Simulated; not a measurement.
# Sr2, PBE: a self-consistent calculation at fixed positions

Program: an electronic-structure code (development build), plane waves with its own PAW datasets. The cell is a known structure type with other elements put in, at an estimated volume. It was generated, and needn't be a real material.

## Input

Lengths are in Å, energies in eV and positions fractional. Keys for the starting density, mixing and convergence are left out.

```yaml
crystal:
  lattice:
    - [1.908136, 3.304985, 0.0]
    - [-1.908136, 3.304985, 0.0]
    - [0.0, 0.0, 6.047143]
  atoms:
    - { symbol: Sr, position: [0.33333, 0.33334, 0.25] }
    - { symbol: Sr, position: [0.66666, 0.66667, 0.75] }
kpoints:
  mp_grid: { grid: [5, 5, 3], shift: [0.0, 0.0, 0.0] }
magnetization:
  spin_polarized: false
scf:
  occupations: { method: fermi_dirac, width: 0.0159 }
  lower_state_search: "off"
hamiltonian:
  pseudopotentials: { kind: paw }
  xc: pbe
basis:
  ecutwfc: 420
```

## Result

- Free energy: -7087.8294 eV per cell, -3543.9147 eV per atom (its zero depends on the PAW datasets)
- Energy extrapolated to zero smearing: -7087.8273 eV per cell
- Valence electrons: 20
- k-points at the start of the run: 10
- Spin: not polarised

Electrons near each atom are the smooth valence density's integral over a sphere (radii in Å: Sr 1.40). The spheres may overlap, only waves up to 11 Å⁻¹ are summed, and the values aren't ionic charges.

| Atom | Electrons |
|---|---|
| Sr 1 | 8.09 |
| Sr 2 | 8.09 |

Long-wave Fourier components of the smooth valence density, as its integral over the cell times exp(-iG·r), in electrons:

| h k l | d, Å | Re | Im |
|---|---|---|---|
| 1 0 0 | 3.305 | -4.97 | 0.00 |
| 0 1 0 | 3.305 | -4.97 | 0.00 |
| 1 1 0 | 3.305 | -4.97 | 0.00 |
| 0 0 2 | 3.024 | -9.21 | 0.00 |
| 0 1 1 | 2.900 | -7.66 | 0.00 |
| 0 1 -1 | 2.900 | 7.66 | 0.00 |
| 1 0 1 | 2.900 | -7.66 | 0.00 |
| 1 0 -1 | 2.900 | 7.66 | 0.00 |
| 1 1 1 | 2.900 | 7.66 | 0.00 |
| 1 1 -1 | 2.900 | -7.66 | 0.00 |
| 0 1 2 | 2.231 | 3.00 | 0.00 |
| 0 1 -2 | 2.231 | 3.00 | 0.00 |
| 1 0 2 | 2.231 | 3.00 | 0.00 |
| 1 0 -2 | 2.231 | 3.00 | 0.00 |

This state isn't known to be the ground state.
